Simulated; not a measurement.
# CuZr2Sb3, r2SCAN: a self-consistent calculation at fixed positions

Program: an electronic-structure code (development build), plane waves with its own PAW datasets. The cell is strained, with displaced atoms. It was generated, and needn't be a real material.

## Input

Lengths are in Å, energies in eV and positions fractional. Keys for the starting density, mixing and convergence are left out.

```yaml
crystal:
  lattice:
    - [3.784249, -0.04419, -0.003972]
    - [-0.04419, 3.84018, 0.074784]
    - [-0.008766, 0.165059, 8.39278]
  atoms:
    - { symbol: Cu, position: [0.070929, 0.995173, 0.004659] }
    - { symbol: Zr, position: [0.04309, 0.519871, 0.716236] }
    - { symbol: Zr, position: [0.473628, 0.004376, 0.299365] }
    - { symbol: Sb, position: [0.459916, 0.488852, 0.017547] }
    - { symbol: Sb, position: [0.979157, 0.505422, 0.370144] }
    - { symbol: Sb, position: [0.466924, 0.041079, 0.618362] }
kpoints:
  mp_grid: { grid: [5, 5, 2], shift: [0.0, 0.0, 0.5] }
magnetization:
  spin_polarized: true
  magnetic_field: 15.93
scf:
  occupations: { method: fermi_dirac }
hamiltonian:
  pseudopotentials: { kind: paw }
  xc: r2scan
basis:
  ecutwfc: 500
```

## Result

- Free energy: -34519.7853 eV per cell, -5753.2975 eV per atom (its zero depends on the PAW datasets)
- Energy extrapolated to zero smearing: -34519.7514 eV per cell
- Valence electrons: 88
- k-points at the start of the run: 25
- Spin: collinear, with every site's spin moment under 0.01 μB

Electrons near each atom are the smooth valence density's integral over a sphere (radii in Å: Cu 1.40, Zr 1.40, Sb 1.40). The spheres may overlap, only waves up to 11 Å⁻¹ are summed, and the values aren't ionic charges.

| Atom | Electrons |
|---|---|
| Cu 1 | 18.72 |
| Zr 2 | 10.18 |
| Zr 3 | 10.28 |
| Sb 4 | 13.33 |
| Sb 5 | 13.50 |
| Sb 6 | 13.54 |

Long-wave Fourier components of the smooth valence density, as its integral over the cell times exp(-iG·r), in electrons:

| h k l | d, Å | Re | Im |
|---|---|---|---|
| 0 0 1 | 8.388 | 6.78 | -2.49 |
| 0 0 2 | 4.194 | 13.5 | -2.00 |
| 0 1 0 | 3.837 | 5.16 | -1.90 |
| 1 0 0 | 3.784 | 4.07 | -13.6 |
| 0 1 1 | 3.542 | 5.51 | 2.43 |
| 1 0 -1 | 3.451 | 2.89 | -7.54 |
| 1 0 1 | 3.447 | 8.09 | -8.01 |
| 0 1 -1 | 3.439 | 3.80 | 0.08 |
| 0 1 2 | 2.888 | 5.40 | -11.1 |
| 1 0 -2 | 2.811 | 6.97 | -18.6 |
| 1 0 2 | 2.807 | -0.56 | 5.99 |
| 0 0 3 | 2.796 | 41.2 | -3.82 |
| 0 1 -2 | 2.777 | 9.78 | 9.21 |
| 1 -1 0 | 2.726 | -5.24 | -10.2 |

This state isn't known to be the ground state.
